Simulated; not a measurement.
# ScBi2O4Cl, PBE: a self-consistent calculation at fixed positions

Program: an electronic-structure code (development build), plane waves with its own PAW datasets. The cell is a known structure type with other elements put in, then strained and with its atoms displaced. It was generated, and needn't be a real material.

## Input

Lengths are in Å, energies in eV and positions fractional. Keys for the starting density, mixing and convergence are left out.

```yaml
crystal:
  lattice:
    - [3.741006, -0.021803, -0.052162]
    - [-0.021803, 3.741513, -0.147526]
    - [-0.123859, -0.350301, 8.865541]
  atoms:
    - { symbol: Sc, position: [0.99486, 0.001051, 0.002776] }
    - { symbol: Bi, position: [0.50635, 0.49953, 0.728578] }
    - { symbol: Bi, position: [0.501407, 0.498184, 0.274482] }
    - { symbol: O, position: [0.507298, 0.997582, 0.854774] }
    - { symbol: O, position: [0.99851, 0.496819, 0.852821] }
    - { symbol: O, position: [0.501773, 0.005049, 0.142448] }
    - { symbol: O, position: [0.006067, 0.497192, 0.141805] }
    - { symbol: Cl, position: [0.005347, 0.002049, 0.502197] }
kpoints:
  mp_grid: { grid: [5, 5, 2], shift: [0.5, 0.0, 0.0] }
magnetization:
  spin_polarized: false
scf:
  occupations: { method: fermi_dirac }
  lower_state_search: "off"
hamiltonian:
  pseudopotentials: { kind: paw }
  xc: pbe
basis:
  ecutwfc: 420
```

## Result

- Free energy: -30283.2988 eV per cell, -3785.4124 eV per atom (its zero depends on the PAW datasets)
- Energy extrapolated to zero smearing: -30283.2988 eV per cell
- Valence electrons: 72
- k-points at the start of the run: 26
- Spin: not polarised

Electrons near each atom are the smooth valence density's integral over a sphere (radii in Å: Sc 1.40, Bi 1.40, O 0.95, Cl 1.28). The spheres may overlap, only waves up to 11 Å⁻¹ are summed, and the values aren't ionic charges.

| Atom | Electrons |
|---|---|
| Sc 1 | 9.67 |
| Bi 2 | 12.89 |
| Bi 3 | 12.82 |
| O 4 | 5.74 |
| O 5 | 5.74 |
| O 6 | 5.73 |
| O 7 | 5.73 |
| Cl 8 | 6.21 |

Long-wave Fourier components of the smooth valence density, as its integral over the cell times exp(-iG·r), in electrons:

| h k l | d, Å | Re | Im |
|---|---|---|---|
| 0 0 1 | 8.842 | 14.1 | 0.16 |
| 0 0 2 | 4.421 | -12.2 | -0.17 |
| 1 0 0 | 3.740 | -7.11 | 0.69 |
| 0 1 0 | 3.732 | -7.10 | -0.52 |
| 0 1 -1 | 3.541 | 5.76 | 0.01 |
| 1 0 -1 | 3.480 | 6.02 | 0.42 |
| 1 0 1 | 3.409 | 4.85 | 0.35 |
| 0 1 1 | 3.345 | 5.24 | -0.28 |
| 0 1 -2 | 2.970 | 24.9 | 0.61 |
| 0 0 3 | 2.947 | -7.05 | -1.00 |
| 1 0 -2 | 2.896 | 24.2 | 0.28 |
| 1 0 2 | 2.816 | 22.8 | -0.87 |
| 0 1 2 | 2.747 | 22.4 | -0.42 |
| 1 -1 0 | 2.660 | 5.61 | 0.18 |

This state isn't known to be the ground state.
